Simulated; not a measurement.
# TiBr9La4, PBE: a self-consistent calculation at fixed positions

Program: an electronic-structure code (development build), plane waves with its own PAW datasets. The cell is a crystal's, with a point defect. It was generated, and needn't be a real material.

## Input

Lengths are in Å, energies in eV and positions fractional. Keys for the starting density, mixing and convergence are left out.

```yaml
crystal:
  lattice:
    - [7.710008, 0.001885, -0.000151]
    - [0.001015, 4.151063, 0.000581]
    - [-0.366455, 0.001746, 13.109184]
  atoms:
    - { symbol: Ti, position: [0.349639, 0.314451, 0.90247] }
    - { symbol: Br, position: [0.674712, 0.736851, 0.119762] }
    - { symbol: Br, position: [0.862082, 0.209156, 0.930968] }
    - { symbol: Br, position: [0.14639, 0.758896, 0.071682] }
    - { symbol: La, position: [0.900786, 0.284767, 0.160207] }
    - { symbol: La, position: [0.06138, 0.739142, 0.852114] }
    - { symbol: La, position: [0.429474, 0.261187, 0.665258] }
    - { symbol: La, position: [0.562766, 0.778314, 0.343668] }
    - { symbol: Br, position: [0.330387, 0.28354, 0.282549] }
    - { symbol: Br, position: [0.658615, 0.726831, 0.710532] }
    - { symbol: Br, position: [0.064494, 0.225968, 0.678094] }
    - { symbol: Br, position: [0.947575, 0.796824, 0.335705] }
    - { symbol: Br, position: [0.702528, 0.272996, 0.484183] }
    - { symbol: Br, position: [0.301945, 0.754684, 0.517805] }
kpoints:
  mp_grid: { grid: [3, 4, 2], shift: [0.0, 0.0, 0.0] }
magnetization:
  spin_polarized: false
scf:
  occupations: { method: cold, width: 0.0688 }
  lower_state_search: "off"
hamiltonian:
  pseudopotentials: { kind: paw }
  xc: pbe
total_charge: -1
basis:
  ecutwfc: 420
```

## Result

- Free energy: -52558.1658 eV per cell, -3754.1547 eV per atom (its zero depends on the PAW datasets)
- Energy extrapolated to zero smearing: -52558.1623 eV per cell
- Valence electrons: 120
- k-points at the start of the run: 14
- Spin: not polarised

Electrons near each atom are the smooth valence density's integral over a sphere (radii in Å: Ti 1.40, Br 1.40, La 1.40). The spheres may overlap, only waves up to 11 Å⁻¹ are summed, and the values aren't ionic charges.

| Atom | Electrons |
|---|---|
| Ti 1 | 10.64 |
| Br 2 | 6.28 |
| Br 3 | 6.27 |
| Br 4 | 6.17 |
| La 5 | 8.34 |
| La 6 | 8.41 |
| La 7 | 8.35 |
| La 8 | 8.30 |
| Br 9 | 6.20 |
| Br 10 | 6.23 |
| Br 11 | 6.18 |
| Br 12 | 6.15 |
| Br 13 | 6.17 |
| Br 14 | 6.18 |

Long-wave Fourier components of the smooth valence density, as its integral over the cell times exp(-iG·r), in electrons:

| h k l | d, Å | Re | Im |
|---|---|---|---|
| 0 0 1 | 13.109 | 4.49 | 2.20 |
| 1 0 0 | 7.707 | -0.91 | -2.81 |
| 1 0 -1 | 6.727 | 3.61 | -1.33 |
| 1 0 1 | 6.564 | 28.7 | -4.45 |
| 0 0 2 | 6.555 | -7.79 | 5.10 |
| 1 0 -2 | 5.063 | -5.92 | -0.77 |
| 1 0 2 | 4.926 | 5.77 | -3.31 |
| 0 0 3 | 4.370 | 3.06 | 5.11 |
| 0 1 0 | 4.151 | -3.78 | -3.73 |
| 0 1 1 | 3.958 | 6.29 | -5.54 |
| 0 1 -1 | 3.957 | -12.7 | -1.56 |
| 2 0 0 | 3.853 | 1.98 | 6.17 |
| 1 0 -3 | 3.848 | -21.1 | 0.37 |
| 1 0 3 | 3.756 | 3.87 | -3.75 |

This state isn't known to be the ground state.
